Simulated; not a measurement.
# OH2, r2SCANh: a self-consistent calculation at fixed positions

Program: an electronic-structure code (development build), plane waves with its own PAW datasets. The system is an isolated atom, molecule or cluster in a periodic box.

## Input

Lengths are in Å, energies in eV and positions fractional. Keys for the starting density, mixing and convergence are left out.

```yaml
crystal:
  lattice:
    - [12.192609, 0.0, 0.0]
    - [0.0, 12.41022, 0.0]
    - [0.0, 0.0, 12.583563]
  atoms:
    - { symbol: O, position: [0.497295679, 0.538459778, 0.473472668] }
    - { symbol: H, position: [0.530222311, 0.461540222, 0.455182313] }
    - { symbol: H, position: [0.469777689, 0.530436627, 0.544817687] }
kpoints:
  mp_grid: { grid: [1, 1, 1], shift: [0, 0, 0] }
magnetization:
  spin_polarized: false
scf:
  occupations: { method: fermi_dirac, width: 0.0708 }
hamiltonian:
  pseudopotentials: { kind: paw }
  xc: r2scanh
basis:
  ecutwfc: 500
```

## Result

- Free energy: -600.0017 eV per cell, -200.0006 eV per atom (its zero depends on the PAW datasets)
- Valence electrons: 8
- k-points at the start of the run: 1
- Spin: not polarised

Electrons near each atom are the smooth valence density's integral over a sphere (radii in Å: O 0.95, H 0.66). The spheres may overlap, only waves up to 11 Å⁻¹ are summed, and the values aren't ionic charges.

| Atom | Electrons |
|---|---|
| O 1 | 5.90 |
| H 2 | 0.84 |
| H 3 | 1.06 |

Long-wave Fourier components of the smooth valence density, as its integral over the cell times exp(-iG·r), in electrons:

| h k l | d, Å | Re | Im |
|---|---|---|---|
| 0 0 1 | 12.584 | -7.68 | -1.08 |
| 0 1 0 | 12.410 | -7.60 | 1.51 |
| 1 0 0 | 12.193 | -7.77 | -0.11 |
| 0 1 1 | 8.836 | 7.49 | -0.44 |
| 0 1 -1 | 8.836 | 7.12 | -2.48 |
| 1 0 1 | 8.756 | 7.50 | 1.15 |
| 1 0 -1 | 8.756 | 7.45 | -0.95 |
| 1 1 0 | 8.697 | 7.45 | -1.37 |
| 1 -1 0 | 8.697 | 7.33 | 1.58 |
| 1 1 1 | 7.155 | -7.36 | 0.32 |
| 1 1 -1 | 7.155 | -6.95 | 2.33 |
| 1 -1 1 | 7.155 | -6.89 | -2.51 |
| 1 -1 -1 | 7.155 | -7.20 | -0.54 |
| 0 0 2 | 6.292 | 6.81 | 1.99 |

This state isn't known to be the ground state.
